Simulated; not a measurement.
# H4N8Na4, r2SCAN: a self-consistent calculation at fixed positions

Program: an electronic-structure code (development build), plane waves with its own PAW datasets. The cell is a known structure type with other elements put in, at an estimated volume. It was generated, and needn't be a real material.

## Input

Lengths are in Å, energies in eV and positions fractional. Keys for the starting density, mixing and convergence are left out.

```yaml
crystal:
  lattice:
    - [6.576456, 0.0, 0.0]
    - [0.0, 6.698923, 0.0]
    - [-2.100059, 0.0, 4.89696]
  atoms:
    - { symbol: H, position: [0.2313, 0.1197, 0.4342] }
    - { symbol: H, position: [0.2687, 0.6197, 0.5658] }
    - { symbol: H, position: [0.7687, 0.8803, 0.5658] }
    - { symbol: H, position: [0.7313, 0.3803, 0.4342] }
    - { symbol: "N", position: [0.218, 0.1267, 0.1846] }
    - { symbol: "N", position: [0.282, 0.6267, 0.8154] }
    - { symbol: "N", position: [0.782, 0.8733, 0.8154] }
    - { symbol: "N", position: [0.718, 0.3733, 0.1846] }
    - { symbol: "N", position: [0.2996, 0.122, 0.6536] }
    - { symbol: "N", position: [0.2004, 0.622, 0.3464] }
    - { symbol: "N", position: [0.7004, 0.878, 0.3464] }
    - { symbol: "N", position: [0.7996, 0.378, 0.6536] }
    - { symbol: Na, position: [0.7578, 0.1338, 0.9949] }
    - { symbol: Na, position: [0.7422, 0.6338, 0.0051] }
    - { symbol: Na, position: [0.2422, 0.8662, 0.0051] }
    - { symbol: Na, position: [0.2578, 0.3662, 0.9949] }
kpoints:
  mp_grid: { grid: [3, 3, 4], shift: [0.5, 0.0, 0.0] }
magnetization:
  spin_polarized: false
scf:
  occupations: { method: fermi_dirac }
  lower_state_search: "off"
hamiltonian:
  pseudopotentials: { kind: paw }
  xc: r2scan
basis:
  ecutwfc: 500
```

## Result

- Free energy: -9063.3832 eV per cell, -566.4615 eV per atom (its zero depends on the PAW datasets)
- Energy extrapolated to zero smearing: -9063.0795 eV per cell
- Valence electrons: 80
- k-points at the start of the run: 14
- Spin: not polarised

Electrons near each atom are the smooth valence density's integral over a sphere (radii in Å: H 0.66, N 1.02, Na 1.40). The spheres may overlap, only waves up to 11 Å⁻¹ are summed, and the values aren't ionic charges.

| Atom | Electrons |
|---|---|
| H 1 | 0.96 |
| H 2 | 0.96 |
| H 3 | 0.96 |
| H 4 | 0.96 |
| N 5 | 4.45 |
| N 6 | 4.45 |
| N 7 | 4.45 |
| N 8 | 4.45 |
| N 9 | 4.48 |
| N 10 | 4.48 |
| N 11 | 4.48 |
| N 12 | 4.48 |
| Na 13 | 8.77 |
| Na 14 | 8.77 |
| Na 15 | 8.77 |
| Na 16 | 8.77 |

Long-wave Fourier components of the smooth valence density, as its integral over the cell times exp(-iG·r), in electrons:

| h k l | d, Å | Re | Im |
|---|---|---|---|
| 0 0 1 | 4.897 | 25.2 | 0.00 |
| 1 1 0 | 4.487 | -0.16 | 0.00 |
| 1 -1 0 | 4.487 | -0.16 | 0.00 |
| 0 1 1 | 3.953 | -1.48 | 0.00 |
| 0 1 -1 | 3.953 | 1.48 | 0.00 |
| 1 1 -1 | 3.931 | 6.16 | 0.00 |
| 1 -1 -1 | 3.931 | 6.16 | 0.00 |
| 0 2 0 | 3.349 | -2.70 | 0.00 |
| 2 0 -1 | 3.196 | -12.0 | 0.00 |
| 2 0 0 | 3.022 | -51.4 | 0.00 |
| 1 2 0 | 2.930 | -0.59 | 0.00 |
| 1 -2 0 | 2.930 | 0.59 | 0.00 |
| 1 1 1 | 2.911 | 0.84 | 0.00 |
| 1 -1 1 | 2.911 | 0.84 | 0.00 |

This state isn't known to be the ground state.
